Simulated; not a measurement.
# Ga8Ti4Er2, a composed functional: a self-consistent calculation at fixed positions

Program: an electronic-structure code (development build), plane waves with its own PAW datasets. The cell is a slab in vacuum. It was generated, and needn't be a real material.

## Input

Lengths are in Å, energies in eV and positions fractional. Keys for the starting density, mixing and convergence are left out.

```yaml
crystal:
  lattice:
    - [5.421502, 0.0, 0.0]
    - [2.780809, 4.74455, 0.0]
    - [0.0, 0.0, 18.696337]
  atoms:
    - { symbol: Ga, position: [0.948103, 0.970681, 0.199863] }
    - { symbol: Ga, position: [0.442129, 0.976519, 0.464942] }
    - { symbol: Ga, position: [0.19203, 0.419465, 0.048214] }
    - { symbol: Ga, position: [0.705362, 0.437714, 0.299604] }
    - { symbol: Ga, position: [0.396217, 0.994086, 0.16002] }
    - { symbol: Ga, position: [0.843024, 0.001052, 0.406258] }
    - { symbol: Ga, position: [0.612119, 0.628689, 0.045375] }
    - { symbol: Ga, position: [0.068554, 0.65506, 0.295973] }
    - { symbol: Ti, position: [0.426767, 0.46735, 0.176627] }
    - { symbol: Ti, position: [0.892787, 0.51153, 0.428131] }
    - { symbol: Ti, position: [0.903666, 0.492013, 0.184154] }
    - { symbol: Ti, position: [0.416986, 0.490587, 0.440732] }
    - { symbol: Er, position: [0.906738, 0.92986, 0.050226] }
    - { symbol: Er, position: [0.382127, 0.051082, 0.29037] }
kpoints:
  mp_grid: { grid: [4, 4, 1], shift: [0.0, 0.5, 0.0] }
magnetization:
  spin_polarized: false
scf:
  occupations: { method: fermi_dirac, width: 0.0212 }
  lower_state_search: "off"
hamiltonian:
  pseudopotentials: { kind: paw }
  xc: { exchange: slater, correlation: lda }
basis:
  ecutwfc: 420
```

## Result

- Free energy: -63180.1408 eV per cell, -4512.8672 eV per atom (its zero depends on the PAW datasets)
- Energy extrapolated to zero smearing: -63180.0811 eV per cell
- Valence electrons: 196
- k-points at the start of the run: 8
- Spin: not polarised

Electrons near each atom are the smooth valence density's integral over a sphere (radii in Å: Ga 1.40, Ti 1.40, Er 1.40). The spheres may overlap, only waves up to 11 Å⁻¹ are summed, and the values aren't ionic charges.

| Atom | Electrons |
|---|---|
| Ga 1 | 12.39 |
| Ga 2 | 12.08 |
| Ga 3 | 12.11 |
| Ga 4 | 12.22 |
| Ga 5 | 12.37 |
| Ga 6 | 12.21 |
| Ga 7 | 11.97 |
| Ga 8 | 12.31 |
| Ti 9 | 10.96 |
| Ti 10 | 10.88 |
| Ti 11 | 11.07 |
| Ti 12 | 10.77 |
| Er 13 | 20.13 |
| Er 14 | 20.20 |

Long-wave Fourier components of the smooth valence density, as its integral over the cell times exp(-iG·r), in electrons:

| h k l | d, Å | Re | Im |
|---|---|---|---|
| 0 0 1 | 18.696 | 8.19 | -124 |
| 0 0 2 | 9.348 | 0.14 | -4.53 |
| 0 0 3 | 6.232 | 2.98 | -32.9 |
| 0 1 0 | 4.745 | 5.59 | 11.3 |
| 1 1 0 | 4.737 | -12.5 | 8.43 |
| 1 0 0 | 4.677 | 0.06 | 5.06 |
| 0 0 4 | 4.674 | 21.9 | -0.50 |
| 0 1 1 | 4.599 | 0.97 | 3.83 |
| 0 1 -1 | 4.599 | -4.53 | 12.6 |
| 1 1 1 | 4.592 | 8.09 | 16.2 |
| 1 1 -1 | 4.592 | 5.06 | 0.02 |
| 1 0 1 | 4.537 | 15.0 | -0.06 |
| 1 0 -1 | 4.537 | 15.2 | 1.27 |
| 0 1 2 | 4.231 | 2.14 | 8.08 |

This state isn't known to be the ground state.
